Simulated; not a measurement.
# HgS4Cd, a composed functional: a self-consistent calculation at fixed positions

Program: an electronic-structure code (development build), plane waves with its own PAW datasets. The cell is a known structure type with other elements put in, at an estimated volume, with no exact symmetry. It was generated, and needn't be a real material.

## Input

Lengths are in Å, energies in eV and positions fractional. Keys for the starting density, mixing and convergence are left out.

```yaml
crystal:
  lattice:
    - [-0.01587382, -0.05089351, 4.30210796]
    - [5.63435793, -5.76441188, 2.19747674]
    - [5.95121033, 6.06539046, -2.23956216]
  atoms:
    - { symbol: Hg, position: [0.999917, 0.993905, 0.017093] }
    - { symbol: S, position: [0.433554, 0.006638, 0.288942] }
    - { symbol: S, position: [0.551548, 0.281146, 0.962278] }
    - { symbol: S, position: [0.140769, 0.973128, 0.703883] }
    - { symbol: S, position: [0.854386, 0.711643, 0.998665] }
    - { symbol: Cd, position: [0.769985, 0.511857, 0.50184] }
kpoints:
  mp_grid: { grid: [5, 3, 2], shift: [0.0, 0.0, 0.0] }
magnetization:
  spin_polarized: false
scf:
  occupations: { method: fermi_dirac }
  lower_state_search: "off"
hamiltonian:
  pseudopotentials: { kind: paw }
  xc: { exchange: b88, correlation: pbe }
basis:
  ecutwfc: 420
```

## Result

- Free energy: -25741.7656 eV per cell, -4290.2943 eV per atom (its zero depends on the PAW datasets)
- Energy extrapolated to zero smearing: -25741.4413 eV per cell
- Valence electrons: 64
- k-points at the start of the run: 16
- Spin: not polarised

Electrons near each atom are the smooth valence density's integral over a sphere (radii in Å: Hg 1.40, S 1.32, Cd 1.40). The spheres may overlap, only waves up to 11 Å⁻¹ are summed, and the values aren't ionic charges.

| Atom | Electrons |
|---|---|
| Hg 1 | 18.43 |
| S 2 | 4.85 |
| S 3 | 4.84 |
| S 4 | 4.76 |
| S 5 | 4.85 |
| Cd 6 | 18.48 |

Long-wave Fourier components of the smooth valence density, as its integral over the cell times exp(-iG·r), in electrons:

| h k l | d, Å | Re | Im |
|---|---|---|---|
| 0 0 1 | 8.471 | 7.64 | -0.52 |
| 0 1 0 | 8.047 | 8.27 | 2.72 |
| 0 1 -1 | 5.882 | 30.0 | 1.67 |
| 0 1 1 | 5.787 | 30.2 | -3.18 |
| 0 0 2 | 4.236 | 31.7 | -2.12 |
| 1 1 -1 | 4.070 | 16.1 | 16.9 |
| 1 0 -1 | 4.040 | 11.2 | -13.4 |
| 1 1 0 | 4.023 | 9.69 | -13.9 |
| 0 2 0 | 4.023 | 30.9 | -0.57 |
| 1 0 0 | 4.010 | 14.7 | 15.3 |
| 0 1 -2 | 3.774 | -10.4 | 4.98 |
| 0 1 2 | 3.723 | -6.32 | -1.63 |
| 0 2 -1 | 3.658 | -6.98 | 5.10 |
| 0 2 1 | 3.611 | -9.77 | 0.44 |

This state isn't known to be the ground state.
